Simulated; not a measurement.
# LiMoF6, r2SCAN: a self-consistent calculation at fixed positions

Program: an electronic-structure code (development build), plane waves with its own PAW datasets. The cell is a known structure type with other elements put in, at an estimated volume. It was generated, and needn't be a real material.

## Input

Lengths are in Å, energies in eV and positions fractional. Keys for the starting density, mixing and convergence are left out.

```yaml
crystal:
  lattice:
    - [2.506017, 4.340545, 0.0]
    - [-2.506017, 4.340545, 0.0]
    - [0.0, -2.893697, 4.512266]
  atoms:
    - { symbol: Li, position: [0.5, 0.5, 0.5] }
    - { symbol: Mo, position: [0.0, 0.0, 0.0], spin: 2.0 }
    - { symbol: F, position: [0.2352, 0.8902, 0.7615] }
    - { symbol: F, position: [0.6361, 0.2352, 0.7615] }
    - { symbol: F, position: [0.8902, 0.6361, 0.7615] }
    - { symbol: F, position: [0.7648, 0.1098, 0.2385] }
    - { symbol: F, position: [0.3639, 0.7648, 0.2385] }
    - { symbol: F, position: [0.1098, 0.3639, 0.2385] }
kpoints:
  mp_grid: { grid: [4, 4, 4], shift: [0.0, 0.0, 0.0] }
magnetization:
  spin_polarized: true
scf:
  occupations: { method: fermi_dirac }
hamiltonian:
  pseudopotentials: { kind: paw }
  xc: r2scan
basis:
  ecutwfc: 500
```

## Result

- Free energy: -10036.6273 eV per cell, -1254.5784 eV per atom (its zero depends on the PAW datasets)
- Energy extrapolated to zero smearing: -10036.5911 eV per cell
- Valence electrons: 59
- k-points at the start of the run: 36 (the crystal's symmetry wasn't imposed)
- Spin: collinear
- Total spin moment of the cell: about 1.0 μB

Electrons near each atom are the smooth valence density's integral over a sphere (radii in Å: Li 1.40, Mo 1.40, F 0.96). The spheres may overlap, only waves up to 11 Å⁻¹ are summed, and the values aren't ionic charges. The spin moments are the program's own, from other spheres that don't overlap.

| Atom | Electrons | Spin moment, μB |
|---|---|---|
| Li 1 | 3.28 | 0.00 |
| Mo 2 | 14.08 | 0.51 |
| F 3 | 6.79 | 0.04 |
| F 4 | 6.78 | 0.01 |
| F 5 | 6.78 | 0.01 |
| F 6 | 6.79 | 0.04 |
| F 7 | 6.78 | 0.01 |
| F 8 | 6.78 | 0.01 |

Long-wave Fourier components of the smooth valence density, as its integral over the cell times exp(-iG·r), in electrons:

| h k l | d, Å | Re | Im |
|---|---|---|---|
| 0 0 1 | 4.512 | 10.6 | 0.00 |
| 0 1 0 | 4.133 | 9.96 | 0.00 |
| 1 0 0 | 4.133 | 9.98 | 0.00 |
| 1 1 -1 | 4.133 | 9.93 | 0.00 |
| 0 1 -1 | 3.654 | 15.6 | 0.00 |
| 1 0 -1 | 3.654 | 15.5 | 0.00 |
| 1 1 0 | 3.654 | 15.6 | 0.00 |
| 0 1 1 | 2.669 | 4.42 | 0.00 |
| 1 0 1 | 2.669 | 4.53 | 0.00 |
| 1 1 -2 | 2.669 | 4.38 | 0.00 |
| 1 -1 0 | 2.506 | -5.92 | 0.00 |
| 1 2 -1 | 2.506 | -5.94 | 0.00 |
| 2 1 -1 | 2.506 | -5.91 | 0.00 |
| 0 1 -2 | 2.297 | 2.49 | 0.00 |

This state isn't known to be the ground state.
